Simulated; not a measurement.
# Na2Pb6, r2SCAN: a self-consistent calculation at fixed positions

Program: an electronic-structure code (development build), plane waves with its own PAW datasets. The cell is strained, with displaced atoms. It was generated, and needn't be a real material.

## Input

Lengths are in Å, energies in eV and positions fractional. Keys for the starting density, mixing and convergence are left out.

```yaml
crystal:
  lattice:
    - [5.071326, 0.012289, -4.985615]
    - [0.039695, 4.945178, 0.027405]
    - [5.056824, 0.0671, 4.971113]
  atoms:
    - { symbol: Na, position: [0.073916, 0.017537, 0.001981] }
    - { symbol: Na, position: [0.532077, 0.007409, 0.523945] }
    - { symbol: Pb, position: [0.272402, 0.497097, 0.735483] }
    - { symbol: Pb, position: [0.729822, 0.515968, 0.278835] }
    - { symbol: Pb, position: [0.957094, 0.005911, 0.507232] }
    - { symbol: Pb, position: [0.535402, 0.01705, 0.965373] }
    - { symbol: Pb, position: [0.247198, 0.478848, 0.255019] }
    - { symbol: Pb, position: [0.80707, 0.496182, 0.761929] }
kpoints:
  mp_grid: { grid: [3, 4, 3], shift: [0.5, 0.0, 0.0] }
magnetization:
  spin_polarized: false
scf:
  occupations: { method: fermi_dirac }
  lower_state_search: "off"
hamiltonian:
  pseudopotentials: { kind: paw }
  xc: r2scan
basis:
  ecutwfc: 500
```

## Result

- Free energy: -74503.1204 eV per cell, -9312.8900 eV per atom (its zero depends on the PAW datasets)
- Energy extrapolated to zero smearing: -74503.0531 eV per cell
- Valence electrons: 102
- k-points at the start of the run: 19
- Spin: not polarised

Electrons near each atom are the smooth valence density's integral over a sphere (radii in Å: Na 1.40, Pb 1.40). The spheres may overlap, only waves up to 11 Å⁻¹ are summed, and the values aren't ionic charges.

| Atom | Electrons |
|---|---|
| Na 1 | 8.23 |
| Na 2 | 8.27 |
| Pb 3 | 11.97 |
| Pb 4 | 11.96 |
| Pb 5 | 11.99 |
| Pb 6 | 11.96 |
| Pb 7 | 11.94 |
| Pb 8 | 11.99 |

Long-wave Fourier components of the smooth valence density, as the integral over the cell of the density times exp(-iG·r), in electrons:

| h k l | d, Å | Re | Im |
|---|---|---|---|
| 1 0 0 | 7.111 | 0.38 | 3.15 |
| 0 0 1 | 7.089 | -2.98 | 4.48 |
| 1 0 1 | 5.064 | -6.36 | -5.06 |
| 1 0 -1 | 4.978 | -5.04 | -5.84 |
| 0 1 0 | 4.944 | -6.10 | -3.58 |
| 0 1 1 | 4.092 | 2.32 | 2.02 |
| 1 1 0 | 4.066 | -3.89 | 3.50 |
| 1 -1 0 | 4.053 | 0.45 | 3.36 |
| 0 1 -1 | 4.020 | 1.58 | -4.50 |
| 1 1 1 | 3.566 | -5.69 | -8.16 |
| 2 0 0 | 3.555 | -6.16 | -2.01 |
| 0 0 2 | 3.545 | -3.72 | 3.97 |
| 1 -1 -1 | 3.528 | -3.32 | 2.10 |
| 1 -1 1 | 3.510 | -4.73 | -12.7 |

This state isn't known to be the ground state.
